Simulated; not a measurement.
# Sc2Li4O16K6F, PBEsol: a self-consistent calculation at fixed positions

Program: an electronic-structure code (development build), plane waves with its own PAW datasets. The cell is a crystal's, with a point defect. It was generated, and needn't be a real material.

## Input

Lengths are in Å, energies in eV and positions fractional. Keys for the starting density, mixing and convergence are left out.

```yaml
crystal:
  lattice:
    - [8.686024, 5.045174, -0.051152]
    - [-2.919096, 5.086317, 0.140227]
    - [-0.124092, 0.138337, 7.320661]
  atoms:
    - { symbol: Sc, position: [0.995229, 0.002999, 0.498806] }
    - { symbol: Sc, position: [0.497721, 0.504163, 0.499301] }
    - { symbol: Li, position: [0.330919, 0.003687, 0.744797] }
    - { symbol: Li, position: [0.829403, 0.488721, 0.738959] }
    - { symbol: Li, position: [0.1685, 0.486288, 0.246186] }
    - { symbol: Li, position: [0.661601, 0.994987, 0.253159] }
    - { symbol: O, position: [0.332055, 0.99778, 0.961689] }
    - { symbol: O, position: [0.831777, 0.506614, 0.961006] }
    - { symbol: O, position: [0.165133, 0.500877, 0.034633] }
    - { symbol: O, position: [0.663398, 0.000483, 0.035904] }
    - { symbol: O, position: [0.171453, 0.997579, 0.66571] }
    - { symbol: O, position: [0.671741, 0.495897, 0.672586] }
    - { symbol: O, position: [0.420291, 0.752364, 0.668942] }
    - { symbol: O, position: [0.9187, 0.257057, 0.662239] }
    - { symbol: O, position: [0.417344, 0.245883, 0.662492] }
    - { symbol: O, position: [0.913071, 0.738417, 0.669702] }
    - { symbol: O, position: [0.086066, 0.249062, 0.338836] }
    - { symbol: O, position: [0.584676, 0.756896, 0.332106] }
    - { symbol: O, position: [0.085037, 0.743799, 0.33195] }
    - { symbol: O, position: [0.584684, 0.251424, 0.330648] }
    - { symbol: O, position: [0.329905, 0.505147, 0.32986] }
    - { symbol: O, position: [0.825384, 0.999374, 0.337624] }
    - { symbol: K, position: [0.334116, 0.99637, 0.319871] }
    - { symbol: K, position: [0.8325, 0.506094, 0.303872] }
    - { symbol: K, position: [0.164771, 0.496584, 0.685231] }
    - { symbol: K, position: [0.668626, 0.003152, 0.688669] }
    - { symbol: K, position: [0.998125, 0.992237, 0.996955] }
    - { symbol: K, position: [0.497337, 0.495217, 0.00131] }
    - { symbol: F, position: [0.252422, 0.284505, 0.028166] }
kpoints:
  mp_grid: { grid: [2, 3, 3], shift: [0.5, 0.0, 0.5] }
magnetization:
  spin_polarized: false
scf:
  occupations: { method: fermi_dirac }
  lower_state_search: "off"
hamiltonian:
  pseudopotentials: { kind: paw }
  xc: pbesol
basis:
  ecutwfc: 420
```

## Result

- Free energy: -23884.0827 eV per cell, -823.5891 eV per atom (its zero depends on the PAW datasets)
- Energy extrapolated to zero smearing: -23883.3295 eV per cell
- Valence electrons: 191
- k-points at the start of the run: 9
- Spin: not polarised

Electrons near each atom are the smooth valence density's integral over a sphere (radii in Å: Sc 1.40, Li 1.40, O 0.95, K 1.40, F 0.96). The spheres may overlap, only waves up to 11 Å⁻¹ are summed, and the values aren't ionic charges.

| Atom | Electrons |
|---|---|
| Sc 1 | 10.09 |
| Sc 2 | 10.10 |
| Li 3 | 6.10 |
| Li 4 | 6.32 |
| Li 5 | 6.23 |
| Li 6 | 6.21 |
| O 7 | 5.31 |
| O 8 | 5.29 |
| O 9 | 5.46 |
| O 10 | 5.30 |
| O 11 | 5.41 |
| O 12 | 5.41 |
| O 13 | 5.40 |
| O 14 | 5.42 |
| O 15 | 5.42 |
| O 16 | 5.40 |
| O 17 | 5.44 |
| O 18 | 5.43 |
| O 19 | 5.38 |
| O 20 | 5.39 |
| O 21 | 5.43 |
| O 22 | 5.42 |
| K 23 | 7.86 |
| K 24 | 7.86 |
| K 25 | 7.86 |
| K 26 | 7.86 |
| K 27 | 7.80 |
| K 28 | 7.81 |
| F 29 | 6.59 |

Long-wave Fourier components of the smooth valence density, as its integral over the cell times exp(-iG·r), in electrons:

| h k l | d, Å | Re | Im |
|---|---|---|---|
| 1 0 0 | 10.044 | -0.51 | -6.38 |
| 0 0 1 | 7.314 | -21.7 | -0.94 |
| 1 0 -1 | 5.942 | 1.12 | -6.58 |
| 1 0 1 | 5.883 | -1.59 | -5.45 |
| 0 1 0 | 5.859 | -1.76 | -5.91 |
| 1 1 0 | 5.073 | 4.21 | 1.56 |
| 1 -1 0 | 5.049 | 17.1 | 1.42 |
| 2 0 0 | 5.022 | 4.52 | 0.60 |
| 0 1 1 | 4.686 | -2.36 | -4.85 |
| 0 1 -1 | 4.468 | -1.68 | -5.33 |
| 1 -1 -1 | 4.250 | -14.6 | 1.21 |
| 1 1 1 | 4.243 | -10.1 | 3.39 |
| 2 0 -1 | 4.161 | -10.8 | -1.61 |
| 2 0 1 | 4.120 | -25.9 | 0.57 |

This state isn't known to be the ground state.
